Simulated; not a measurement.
# WFeBa2O6, PBE: a self-consistent calculation at fixed positions

Program: an electronic-structure code (development build), plane waves with its own PAW datasets. The cell is strained, with displaced atoms. It was generated, and needn't be a real material.

## Input

Lengths are in Å, energies in eV and positions fractional. Keys for the starting density, mixing and convergence are left out.

```yaml
crystal:
  lattice:
    - [-3.041478, 2.920349, 4.313053]
    - [2.849051, -2.986322, 4.223489]
    - [3.054951, 2.999795, -4.35978]
  atoms:
    - { symbol: W, position: [0.002731, 0.997048, 0.00029] }
    - { symbol: Fe, position: [0.49753, 0.497728, 0.008683] }
    - { symbol: Ba, position: [0.752893, 0.245325, 0.495542] }
    - { symbol: Ba, position: [0.235186, 0.749689, 0.499971] }
    - { symbol: O, position: [0.238782, 0.235355, 0.476437] }
    - { symbol: O, position: [0.23482, 0.757566, 0.99525] }
    - { symbol: O, position: [0.759312, 0.761945, 0.522698] }
    - { symbol: O, position: [0.763206, 0.232822, 0.999935] }
    - { symbol: O, position: [0.239603, 0.240159, 0.002907] }
    - { symbol: O, position: [0.753626, 0.771111, 0.991553] }
kpoints:
  mp_grid: { grid: [4, 4, 4], shift: [0.0, 0.0, 0.0] }
magnetization:
  spin_polarized: false
scf:
  occupations: { method: fermi_dirac }
  lower_state_search: "off"
hamiltonian:
  pseudopotentials: { kind: paw }
  xc: pbe
basis:
  ecutwfc: 420
```

## Result

- Free energy: -30175.6970 eV per cell, -3017.5697 eV per atom (its zero depends on the PAW datasets)
- Energy extrapolated to zero smearing: -30175.6397 eV per cell
- Valence electrons: 86
- k-points at the start of the run: 36
- Spin: not polarised

Electrons near each atom are the smooth valence density's integral over a sphere (radii in Å: W 1.40, Fe 1.40, Ba 1.40, O 0.95). The spheres may overlap, only waves up to 11 Å⁻¹ are summed, and the values aren't ionic charges.

| Atom | Electrons |
|---|---|
| W 1 | 12.89 |
| Fe 2 | 15.23 |
| Ba 3 | 7.35 |
| Ba 4 | 7.35 |
| O 5 | 5.64 |
| O 6 | 5.66 |
| O 7 | 5.65 |
| O 8 | 5.65 |
| O 9 | 5.63 |
| O 10 | 5.63 |

Long-wave Fourier components of the smooth valence density, as its integral over the cell times exp(-iG·r), in electrons:

| h k l | d, Å | Re | Im |
|---|---|---|---|
| 1 0 -1 | 4.959 | -1.60 | -1.13 |
| 0 1 -1 | 4.899 | -0.17 | -0.81 |
| 1 0 0 | 4.828 | -0.52 | -0.33 |
| 0 1 0 | 4.752 | -0.43 | -0.02 |
| 1 1 -1 | 4.264 | 22.3 | 1.39 |
| 0 0 1 | 4.187 | 22.2 | -0.58 |
| 1 -1 0 | 4.170 | 22.3 | 0.26 |
| 1 1 -2 | 3.054 | 16.8 | 2.23 |
| 2 0 -1 | 3.014 | 16.4 | 1.05 |
| 1 -1 1 | 2.960 | 16.1 | 0.11 |
| 0 2 -1 | 2.950 | 16.3 | 1.83 |
| 1 -1 -1 | 2.950 | 16.1 | 1.19 |
| 1 1 0 | 2.925 | 15.9 | 1.01 |
| 2 1 -2 | 2.608 | -4.55 | -1.57 |

This state isn't known to be the ground state.
